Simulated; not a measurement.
# F6Cr2K2, r2SCAN: a self-consistent calculation at fixed positions

Program: an electronic-structure code (development build), plane waves with its own PAW datasets. The cell is strained, with displaced atoms. It was generated, and needn't be a real material.

## Input

Lengths are in Å, energies in eV and positions fractional. Keys for the starting density, mixing and convergence are left out.

```yaml
crystal:
  lattice:
    - [-3.01276, 3.004877, 4.008671]
    - [3.060181, -3.022007, 4.057374]
    - [2.95319, 2.962437, -4.021596]
  atoms:
    - { symbol: F, position: [0.751219, 0.24765, 0.493987] }
    - { symbol: F, position: [0.2667, 0.768619, 0.525114] }
    - { symbol: Cr, position: [0.51624, 0.000938, 0.515189] }
    - { symbol: Cr, position: [0.014411, 0.500871, 0.503092] }
    - { symbol: K, position: [0.228911, 0.265437, 0.994287] }
    - { symbol: K, position: [0.755835, 0.743086, 0.007252] }
    - { symbol: F, position: [0.724073, 0.229807, 0.954129] }
    - { symbol: F, position: [0.222235, 0.285069, 0.495051] }
    - { symbol: F, position: [0.263567, 0.759099, 0.03164] }
    - { symbol: F, position: [0.757931, 0.724539, 0.487132] }
kpoints:
  mp_grid: { grid: [4, 4, 4], shift: [0.5, 0.0, 0.5] }
magnetization:
  spin_polarized: false
scf:
  occupations: { method: gaussian, width: 0.2075 }
  lower_state_search: "off"
hamiltonian:
  pseudopotentials: { kind: paw }
  xc: r2scan
basis:
  ecutwfc: 500
```

## Result

- Free energy: -14713.9108 eV per cell, -1471.3911 eV per atom (its zero depends on the PAW datasets)
- Energy extrapolated to zero smearing: -14713.7501 eV per cell
- Valence electrons: 88
- k-points at the start of the run: 32
- Spin: not polarised

Electrons near each atom are the smooth valence density's integral over a sphere (radii in Å: F 0.96, Cr 1.40, K 1.40). The spheres may overlap, only waves up to 11 Å⁻¹ are summed, and the values aren't ionic charges.

| Atom | Electrons |
|---|---|
| F 1 | 6.75 |
| F 2 | 6.76 |
| Cr 3 | 13.65 |
| Cr 4 | 13.68 |
| K 5 | 7.82 |
| K 6 | 7.81 |
| F 7 | 6.77 |
| F 8 | 6.78 |
| F 9 | 6.73 |
| F 10 | 6.73 |

Long-wave Fourier components of the smooth valence density, as its integral over the cell times exp(-iG·r), in electrons:

| h k l | d, Å | Re | Im |
|---|---|---|---|
| 0 1 0 | 4.848 | -1.37 | 0.14 |
| 0 1 -1 | 4.806 | -0.89 | -1.00 |
| 1 0 -1 | 4.793 | -0.23 | 0.69 |
| 1 0 0 | 4.787 | 0.39 | 0.26 |
| 1 -1 0 | 4.278 | -22.6 | 4.11 |
| 0 0 1 | 4.194 | -22.0 | 1.79 |
| 1 1 -1 | 4.033 | 21.6 | -0.65 |
| 1 -1 -1 | 3.006 | 18.4 | 0.82 |
| 1 -1 1 | 2.983 | 18.1 | -4.90 |
| 0 2 -1 | 2.951 | -18.1 | -2.33 |
| 2 0 -1 | 2.918 | -17.4 | 1.32 |
| 1 1 0 | 2.914 | -17.6 | 0.95 |
| 1 1 -2 | 2.899 | -17.6 | 0.30 |
| 1 -2 0 | 2.575 | -8.07 | -0.71 |

This state isn't known to be the ground state.
